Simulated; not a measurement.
# SrHRuGa, PBE0: a self-consistent calculation at fixed positions

Program: an electronic-structure code (development build), plane waves with its own PAW datasets. The cell is a known structure type with other elements put in, then strained and with its atoms displaced. It was generated, and needn't be a real material.

## Input

Lengths are in Å, energies in eV and positions fractional. Keys for the starting density, mixing and convergence are left out.

```yaml
crystal:
  lattice:
    - [4.076746, 0.028183, -0.033518]
    - [-2.013966, 3.570343, -0.040976]
    - [-0.039448, -0.078462, 4.937301]
  atoms:
    - { symbol: Sr, position: [0.998736, 0.984654, 0.999988] }
    - { symbol: H, position: [0.661173, 0.354728, 0.909624] }
    - { symbol: Ru, position: [0.327271, 0.628968, 0.433427] }
    - { symbol: Ga, position: [0.667881, 0.32718, 0.553117] }
kpoints:
  mp_grid: { grid: [3, 3, 2], shift: [0, 0, 0] }
magnetization:
  spin_polarized: false
scf:
  occupations: { method: fermi_dirac }
hamiltonian:
  pseudopotentials: { kind: paw }
  xc: pbe0
basis:
  ecutwfc: 420
```

## Result

The hybrid ran on the mesh above. Its free energy and density were then corrected to a 5×5×4 mesh, by adding the change that a PBE run showed between the two meshes.

- Free energy: -13225.3869 eV per cell, -3306.3467 eV per atom (its zero depends on the PAW datasets)
- Valence electrons: 40
- k-points at the start of the run: 10
- Spin: not polarised

Electrons near each atom are the smooth valence density's integral over a sphere (radii in Å: Sr 1.40, H 0.66, Ru 1.40, Ga 1.40). The spheres may overlap, only waves up to 11 Å⁻¹ are summed, and the values aren't ionic charges.

| Atom | Electrons |
|---|---|
| Sr 1 | 8.09 |
| H 2 | 0.69 |
| Ru 3 | 15.23 |
| Ga 4 | 12.41 |

Long-wave Fourier components of the smooth valence density, as its integral over the cell times exp(-iG·r), in electrons:

| h k l | d, Å | Re | Im |
|---|---|---|---|
| 0 0 1 | 4.935 | -14.8 | -1.21 |
| 0 1 0 | 3.583 | -7.35 | -0.76 |
| 1 0 0 | 3.563 | -4.99 | -0.57 |
| 1 -1 0 | 3.523 | -3.65 | 0.99 |
| 0 1 -1 | 2.944 | 8.42 | 0.06 |
| 1 0 -1 | 2.931 | 18.7 | 0.73 |
| 1 -1 1 | 2.870 | 17.7 | -2.47 |
| 1 -1 -1 | 2.865 | 4.99 | -1.50 |
| 0 1 1 | 2.856 | 19.2 | 2.21 |
| 1 0 1 | 2.849 | 5.93 | 0.92 |
| 0 0 2 | 2.467 | 15.4 | 1.31 |
| 1 1 0 | 2.073 | 16.2 | 2.13 |
| 0 1 -2 | 2.063 | 3.69 | -0.61 |
| 1 0 -2 | 2.057 | -9.56 | 1.68 |

This state isn't known to be the ground state.
